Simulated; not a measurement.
# Ba2Cd2Sb2F2, HSE06: a self-consistent calculation at fixed positions

Program: an electronic-structure code (development build), plane waves with its own PAW datasets. The cell is strained, with displaced atoms. It was generated, and needn't be a real material.

## Input

Lengths are in Å, energies in eV and positions fractional. Keys for the starting density, mixing and convergence are left out.

```yaml
crystal:
  lattice:
    - [4.450596, -0.00422, -0.00128]
    - [-0.00422, 4.685777, -0.082207]
    - [-0.002723, -0.174854, 9.92035]
  atoms:
    - { symbol: Ba, position: [0.231619, 0.24886, 0.38111] }
    - { symbol: Ba, position: [0.738256, 0.682989, 0.61551] }
    - { symbol: Cd, position: [0.263842, 0.764336, 0.00496] }
    - { symbol: Cd, position: [0.825161, 0.283513, 0.020279] }
    - { symbol: Sb, position: [0.205798, 0.228127, 0.819932] }
    - { symbol: Sb, position: [0.693504, 0.726834, 0.174358] }
    - { symbol: F, position: [0.260182, 0.754884, 0.538363] }
    - { symbol: F, position: [0.725461, 0.216061, 0.50438] }
kpoints:
  mp_grid: { grid: [3, 3, 1], shift: [0, 0, 0] }
magnetization:
  spin_polarized: false
scf:
  occupations: { method: fermi_dirac }
hamiltonian:
  pseudopotentials: { kind: paw }
  xc: hse06
basis:
  ecutwfc: 420
```

## Result

The hybrid ran on the mesh above. Its free energy and density were then corrected to a 4×4×2 mesh, by adding the change that a PBE run showed between the two meshes.

- Free energy: -43026.6662 eV per cell, -5378.3333 eV per atom (its zero depends on the PAW datasets)
- Valence electrons: 104
- k-points at the start of the run: 5
- Spin: not polarised

Electrons near each atom are the smooth valence density's integral over a sphere (radii in Å: Ba 1.40, Cd 1.40, Sb 1.40, F 0.96). The spheres may overlap, only waves up to 11 Å⁻¹ are summed, and the values aren't ionic charges.

| Atom | Electrons |
|---|---|
| Ba 1 | 7.34 |
| Ba 2 | 7.45 |
| Cd 3 | 18.81 |
| Cd 4 | 18.85 |
| Sb 5 | 13.21 |
| Sb 6 | 13.31 |
| F 7 | 6.79 |
| F 8 | 6.78 |

Long-wave Fourier components of the smooth valence density, as its integral over the cell times exp(-iG·r), in electrons:

| h k l | d, Å | Re | Im |
|---|---|---|---|
| 0 0 1 | 9.916 | 24.1 | -1.03 |
| 0 0 2 | 4.958 | 31.9 | -9.21 |
| 0 1 0 | 4.684 | -2.96 | -0.05 |
| 1 0 0 | 4.451 | 4.02 | -1.97 |
| 0 1 -1 | 4.294 | -12.1 | -0.78 |
| 0 1 1 | 4.179 | 8.37 | 2.82 |
| 1 0 -1 | 4.061 | -7.93 | -6.37 |
| 1 0 1 | 4.059 | 20.9 | 2.68 |
| 0 1 -2 | 3.466 | -24.1 | -3.70 |
| 0 1 2 | 3.346 | 22.4 | 5.25 |
| 1 0 -2 | 3.313 | -18.4 | -4.65 |
| 1 0 2 | 3.311 | 26.5 | 3.60 |
| 0 0 3 | 3.305 | 3.29 | -3.13 |
| 1 -1 0 | 3.229 | -13.1 | 6.54 |

This state isn't known to be the ground state.
